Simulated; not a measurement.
# Ta2S4, r2SCAN: a self-consistent calculation at fixed positions

Program: an electronic-structure code (development build), plane waves with its own PAW datasets. The cell is strained, with displaced atoms. It was generated, and needn't be a real material.

## Input

Lengths are in Å, energies in eV and positions fractional. Keys for the starting density, mixing and convergence are left out.

```yaml
crystal:
  lattice:
    - [3.202265, 0.050986, 0.155946]
    - [-1.556977, 2.823268, -0.02303]
    - [0.569244, 0.231584, 11.930944]
  atoms:
    - { symbol: Ta, position: [0.010326, 0.990697, 0.253164] }
    - { symbol: Ta, position: [0.992841, 0.990754, 0.749763] }
    - { symbol: S, position: [0.357116, 0.684415, 0.119159] }
    - { symbol: S, position: [0.648499, 0.320936, 0.620135] }
    - { symbol: S, position: [0.333484, 0.661899, 0.378906] }
    - { symbol: S, position: [0.679427, 0.322297, 0.875659] }
kpoints:
  mp_grid: { grid: [6, 6, 2], shift: [0.5, 0.5, 0.5] }
magnetization:
  spin_polarized: false
scf:
  occupations: { method: fermi_dirac }
  lower_state_search: "off"
hamiltonian:
  pseudopotentials: { kind: paw }
  xc: r2scan
basis:
  ecutwfc: 500
```

## Result

- Free energy: -23518.2442 eV per cell, -3919.7074 eV per atom (its zero depends on the PAW datasets)
- Energy extrapolated to zero smearing: -23518.1824 eV per cell
- Valence electrons: 50
- k-points at the start of the run: 36
- Spin: not polarised

Electrons near each atom are the smooth valence density's integral over a sphere (radii in Å: Ta 1.40, S 1.32). The spheres may overlap, only waves up to 11 Å⁻¹ are summed, and the values aren't ionic charges.

| Atom | Electrons |
|---|---|
| Ta 1 | 11.53 |
| Ta 2 | 11.61 |
| S 3 | 5.54 |
| S 4 | 5.59 |
| S 5 | 5.63 |
| S 6 | 5.65 |

Long-wave Fourier components of the smooth valence density, as the integral over the cell of the density times exp(-iG·r), in electrons:

| h k l | d, Å | Re | Im |
|---|---|---|---|
| 0 0 1 | 11.883 | -0.32 | 0.11 |
| 0 0 2 | 5.942 | -20.3 | 0.39 |
| 0 0 3 | 3.961 | 0.43 | -0.23 |
| 0 0 4 | 2.971 | 2.68 | -0.89 |
| 0 1 0 | 2.846 | 8.00 | 0.64 |
| 1 0 0 | 2.818 | 7.08 | 0.03 |
| 1 0 1 | 2.807 | -6.18 | 0.43 |
| 0 1 1 | 2.791 | 5.86 | 0.25 |
| 1 -1 0 | 2.750 | 7.16 | -0.58 |
| 0 1 -1 | 2.745 | -5.54 | 0.08 |
| 1 -1 1 | 2.718 | 4.22 | 0.04 |
| 1 0 -1 | 2.681 | 5.60 | 0.10 |
| 1 0 2 | 2.653 | -11.4 | 0.83 |
| 1 -1 -1 | 2.642 | -4.63 | 0.41 |

This state isn't known to be the ground state.
